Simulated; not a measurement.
# Fe3Rh3As3, r2SCAN: a self-consistent calculation at fixed positions

Program: an electronic-structure code (development build), plane waves with its own PAW datasets. The cell is a known structure type with other elements put in, then strained and with its atoms displaced. It was generated, and needn't be a real material.

## Input

Lengths are in Å, energies in eV and positions fractional. Keys for the starting density, mixing and convergence are left out.

```yaml
crystal:
  lattice:
    - [6.549029, 0.009554, 0.014448]
    - [-3.26624, 5.644136, 0.010379]
    - [0.008278, 0.011646, 3.734231]
  atoms:
    - { symbol: Fe, position: [0.586995, 0.034682, 0.439868] }
    - { symbol: Fe, position: [0.394198, 0.401347, 0.500528] }
    - { symbol: Fe, position: [0.020386, 0.605557, 0.510982] }
    - { symbol: Rh, position: [0.288217, 0.007267, 0.982745] }
    - { symbol: Rh, position: [0.765176, 0.738353, 0.02372] }
    - { symbol: Rh, position: [0.985153, 0.250542, 0.950734] }
    - { symbol: As, position: [0.014799, 0.995206, 0.573584] }
    - { symbol: As, position: [0.336106, 0.682242, 0.986568] }
    - { symbol: As, position: [0.686453, 0.321295, 0.937663] }
kpoints:
  mp_grid: { grid: [3, 3, 5], shift: [0.0, 0.0, 0.0] }
magnetization:
  spin_polarized: false
scf:
  occupations: { method: fermi_dirac }
  lower_state_search: "off"
hamiltonian:
  pseudopotentials: { kind: paw }
  xc: r2scan
basis:
  ecutwfc: 500
```

## Result

- Free energy: -47293.1552 eV per cell, -5254.7950 eV per atom (its zero depends on the PAW datasets)
- Energy extrapolated to zero smearing: -47292.9041 eV per cell
- Valence electrons: 144
- k-points at the start of the run: 23
- Spin: not polarised

Electrons near each atom are the smooth valence density's integral over a sphere (radii in Å: Fe 1.40, Rh 1.40, As 1.40). The spheres may overlap, only waves up to 11 Å⁻¹ are summed, and the values aren't ionic charges.

| Atom | Electrons |
|---|---|
| Fe 1 | 15.53 |
| Fe 2 | 15.27 |
| Fe 3 | 15.44 |
| Rh 4 | 16.64 |
| Rh 5 | 16.33 |
| Rh 6 | 16.58 |
| As 7 | 14.67 |
| As 8 | 14.33 |
| As 9 | 14.63 |

Long-wave Fourier components of the smooth valence density, as its integral over the cell times exp(-iG·r), in electrons:

| h k l | d, Å | Re | Im |
|---|---|---|---|
| 1 0 0 | 5.673 | 4.48 | -1.86 |
| 1 -1 0 | 5.659 | -4.48 | -4.97 |
| 0 1 0 | 5.649 | 6.64 | -2.81 |
| 0 0 1 | 3.734 | 11.0 | 9.96 |
| 2 -1 0 | 3.275 | 8.90 | 0.53 |
| 1 1 0 | 3.269 | 4.20 | 3.77 |
| 1 -2 0 | 3.260 | -2.55 | -7.31 |
| 1 0 1 | 3.129 | 0.10 | 15.2 |
| 0 1 1 | 3.124 | 7.00 | 1.27 |
| 1 -1 1 | 3.118 | -2.83 | 4.96 |
| 1 -1 -1 | 3.116 | -7.10 | -0.50 |
| 1 0 -1 | 3.109 | -4.74 | -4.89 |
| 0 1 -1 | 3.106 | -5.55 | 3.44 |
| 2 0 0 | 2.837 | 7.53 | 6.55 |

This state isn't known to be the ground state.
